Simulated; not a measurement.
# Co2S2Ge2, HSE06: a self-consistent calculation at fixed positions

Program: an electronic-structure code (development build), plane waves with its own PAW datasets. The cell is a known structure type with other elements put in, at an estimated volume. It was generated, and needn't be a real material.

## Input

Lengths are in Å, energies in eV and positions fractional. Keys for the starting density, mixing and convergence are left out.

```yaml
crystal:
  lattice:
    - [3.446404, 0.0, 0.0]
    - [0.0, 3.446404, 0.0]
    - [0.0, 0.0, 7.621818]
  atoms:
    - { symbol: Co, position: [0.0, 0.5, 0.276], spin: 3.0 }
    - { symbol: Co, position: [0.5, 0.0, 0.724], spin: 3.0 }
    - { symbol: S, position: [0.0, 0.5, 0.622] }
    - { symbol: S, position: [0.5, 0.0, 0.378] }
    - { symbol: Ge, position: [0.0, 0.0, 0.0] }
    - { symbol: Ge, position: [0.5, 0.5, 0.0] }
kpoints:
  mp_grid: { grid: [5, 5, 3], shift: [0, 0, 0] }
magnetization:
  spin_polarized: true
scf:
  occupations: { method: gaussian, width: 0.0183 }
hamiltonian:
  pseudopotentials: { kind: paw }
  xc: hse06
basis:
  ecutwfc: 420
```

## Result

- Free energy: -20643.8408 eV per cell, -3440.6401 eV per atom (its zero depends on the PAW datasets)
- Energy extrapolated to zero smearing: -20643.8406 eV per cell
- Valence electrons: 74
- k-points at the start of the run: 12
- Spin: collinear
- Total spin moment of the cell: about 5.0 μB

Electrons near each atom are the smooth valence density's integral over a sphere (radii in Å: Co 1.39, S 1.32, Ge 1.40). The spheres may overlap, only waves up to 11 Å⁻¹ are summed, and the values aren't ionic charges. The spin moments are the program's own, from other spheres that don't overlap.

| Atom | Electrons | Spin moment, μB |
|---|---|---|
| Co 1 | 16.24 | 2.45 |
| Co 2 | 16.24 | 2.45 |
| S 3 | 5.33 | 0.05 |
| S 4 | 5.33 | 0.05 |
| Ge 5 | 13.27 | 0.04 |
| Ge 6 | 13.33 | -0.04 |

Long-wave Fourier components of the smooth valence density, as its integral over the cell times exp(-iG·r), in electrons:

| h k l | d, Å | Re | Im |
|---|---|---|---|
| 0 0 1 | 7.622 | 13.2 | 0.00 |
| 0 0 2 | 3.811 | -4.18 | 0.00 |
| 0 1 0 | 3.446 | -0.05 | 0.00 |
| 1 0 0 | 3.446 | -0.05 | 0.00 |
| 0 1 1 | 3.140 | -0.03 | 21.2 |
| 0 1 -1 | 3.140 | -0.03 | -21.2 |
| 1 0 1 | 3.140 | -0.03 | -21.2 |
| 1 0 -1 | 3.140 | -0.03 | 21.2 |
| 0 1 2 | 2.556 | 0.01 | -3.50 |
| 0 1 -2 | 2.556 | 0.01 | 3.50 |
| 1 0 2 | 2.556 | 0.01 | 3.50 |
| 1 0 -2 | 2.556 | 0.01 | -3.50 |
| 0 0 3 | 2.541 | 30.7 | 0.00 |
| 1 1 0 | 2.437 | -8.51 | 0.00 |

This state isn't known to be the ground state. A hybrid can settle in a wrong state on a partly filled d or f shell, so these values are doubtful.
